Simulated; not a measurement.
# Si2B2SmC, PBE: a self-consistent calculation at fixed positions

Program: an electronic-structure code (development build), plane waves with its own PAW datasets. The cell is a known structure type with other elements put in, then strained and with its atoms displaced. It was generated, and needn't be a real material.

## Input

Lengths are in Å, energies in eV and positions fractional. Keys for the starting density, mixing and convergence are left out.

```yaml
crystal:
  lattice:
    - [4.004515, -0.04358, 0.107373]
    - [-0.04358, 3.871185, -0.040657]
    - [0.137833, -0.05219, 4.68986]
  atoms:
    - { symbol: Si, position: [0.505463, 0.480072, 0.26345] }
    - { symbol: Si, position: [0.58206, 0.554635, 0.710818] }
    - { symbol: B, position: [0.038441, 0.506086, 0.000238] }
    - { symbol: B, position: [0.488347, 0.922689, 0.998891] }
    - { symbol: Sm, position: [0.984365, 0.03807, 0.484178] }
    - { symbol: C, position: [0.067567, 0.999498, 0.027005] }
kpoints:
  mp_grid: { grid: [5, 5, 4], shift: [0.5, 0.5, 0.0] }
magnetization:
  spin_polarized: false
scf:
  occupations: { method: fermi_dirac }
  lower_state_search: "off"
hamiltonian:
  pseudopotentials: { kind: paw }
  xc: pbe
basis:
  ecutwfc: 420
```

## Result

- Free energy: -10070.7272 eV per cell, -1678.4545 eV per atom (its zero depends on the PAW datasets)
- Energy extrapolated to zero smearing: -10070.4623 eV per cell
- Valence electrons: 34
- k-points at the start of the run: 51
- Spin: not polarised

Electrons near each atom are the smooth valence density's integral over a sphere (radii in Å: Si 1.40, B 1.15, Sm 1.40, C 1.06). The spheres may overlap, only waves up to 11 Å⁻¹ are summed, and the values aren't ionic charges.

| Atom | Electrons |
|---|---|
| Si 1 | 3.84 |
| Si 2 | 3.94 |
| B 3 | 2.64 |
| B 4 | 2.95 |
| Sm 5 | 14.11 |
| C 6 | 3.84 |

Long-wave Fourier components of the smooth valence density, as its integral over the cell times exp(-iG·r), in electrons:

| h k l | d, Å | Re | Im |
|---|---|---|---|
| 0 0 1 | 4.684 | -5.36 | -1.80 |
| 1 0 0 | 3.999 | 9.92 | 0.38 |
| 0 1 0 | 3.870 | 9.57 | -1.21 |
| 1 0 1 | 3.129 | -7.06 | -3.65 |
| 0 1 -1 | 3.014 | -5.08 | 3.86 |
| 1 0 -1 | 2.961 | -5.54 | -1.26 |
| 0 1 1 | 2.953 | -6.36 | 1.51 |
| 1 -1 0 | 2.811 | 9.17 | 2.29 |
| 1 1 0 | 2.752 | 9.03 | -2.95 |
| 1 -1 1 | 2.470 | -6.66 | -3.40 |
| 1 1 1 | 2.398 | -6.43 | -1.14 |
| 1 -1 -1 | 2.354 | -6.30 | -1.37 |
| 1 1 -1 | 2.349 | -6.49 | 1.09 |
| 0 0 2 | 2.342 | 8.59 | 0.65 |

This state isn't known to be the ground state.
